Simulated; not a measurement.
# Cr2F8Sr2, LDA: a self-consistent calculation at fixed positions

Program: an electronic-structure code (development build), plane waves with its own PAW datasets. The cell is strained, with displaced atoms. It was generated, and needn't be a real material.

## Input

Lengths are in Å, energies in eV and positions fractional. Keys for the starting density, mixing and convergence are left out.

```yaml
crystal:
  lattice:
    - [-0.046302, 5.659971, -0.017587]
    - [5.721185, -0.046302, -0.11054]
    - [2.943832, 2.823761, -5.509554]
  atoms:
    - { symbol: Cr, position: [0.494138, 0.011602, 0.999116] }
    - { symbol: Cr, position: [0.00394, 0.497174, 0.004047] }
    - { symbol: F, position: [0.807196, 0.306323, 0.753359] }
    - { symbol: F, position: [0.31836, 0.434847, 0.753703] }
    - { symbol: F, position: [0.451241, 0.944036, 0.749814] }
    - { symbol: F, position: [0.952965, 0.809351, 0.745389] }
    - { symbol: F, position: [0.694799, 0.558965, 0.253365] }
    - { symbol: F, position: [0.199616, 0.701499, 0.249289] }
    - { symbol: F, position: [0.041522, 0.181999, 0.274029] }
    - { symbol: F, position: [0.559934, 0.064675, 0.2321] }
    - { symbol: Sr, position: [0.257304, 0.249037, 0.506287] }
    - { symbol: Sr, position: [0.750845, 0.763753, 0.49511] }
kpoints:
  mp_grid: { grid: [4, 4, 4], shift: [0.0, 0.5, 0.5] }
magnetization:
  spin_polarized: false
scf:
  occupations: { method: fermi_dirac }
  lower_state_search: "off"
hamiltonian:
  pseudopotentials: { kind: paw }
  xc: lda
basis:
  ecutwfc: 420
```

## Result

- Free energy: -19893.5487 eV per cell, -1657.7957 eV per atom (its zero depends on the PAW datasets)
- Energy extrapolated to zero smearing: -19893.0733 eV per cell
- Valence electrons: 104
- k-points at the start of the run: 32
- Spin: not polarised

Electrons near each atom are the smooth valence density's integral over a sphere (radii in Å: Cr 1.40, F 0.96, Sr 1.40). The spheres may overlap, only waves up to 11 Å⁻¹ are summed, and the values aren't ionic charges.

| Atom | Electrons |
|---|---|
| Cr 1 | 13.59 |
| Cr 2 | 13.18 |
| F 3 | 6.69 |
| F 4 | 6.68 |
| F 5 | 6.69 |
| F 6 | 6.69 |
| F 7 | 6.68 |
| F 8 | 6.69 |
| F 9 | 6.70 |
| F 10 | 6.69 |
| Sr 11 | 8.07 |
| Sr 12 | 8.09 |

Long-wave Fourier components of the smooth valence density, as its integral over the cell times exp(-iG·r), in electrons:

| h k l | d, Å | Re | Im |
|---|---|---|---|
| 0 0 1 | 5.442 | 8.81 | -0.05 |
| 0 1 1 | 5.145 | 0.47 | -0.80 |
| 1 0 1 | 5.035 | -0.42 | -1.23 |
| 1 0 0 | 5.008 | -0.61 | 0.07 |
| 0 1 0 | 4.982 | 1.52 | -1.39 |
| 1 -1 0 | 4.056 | -17.5 | -1.10 |
| 1 1 1 | 3.989 | -18.7 | 0.10 |
| 1 -1 -1 | 3.288 | -31.5 | -1.82 |
| 1 1 2 | 3.268 | -28.5 | 2.57 |
| 1 -1 1 | 3.217 | -30.6 | -0.52 |
| 1 1 0 | 3.170 | -27.4 | 1.23 |
| 0 1 2 | 3.119 | 0.80 | -1.40 |
| 1 0 2 | 3.064 | 0.25 | 0.56 |
| 1 0 -1 | 3.045 | -2.09 | 0.33 |

This state isn't known to be the ground state.
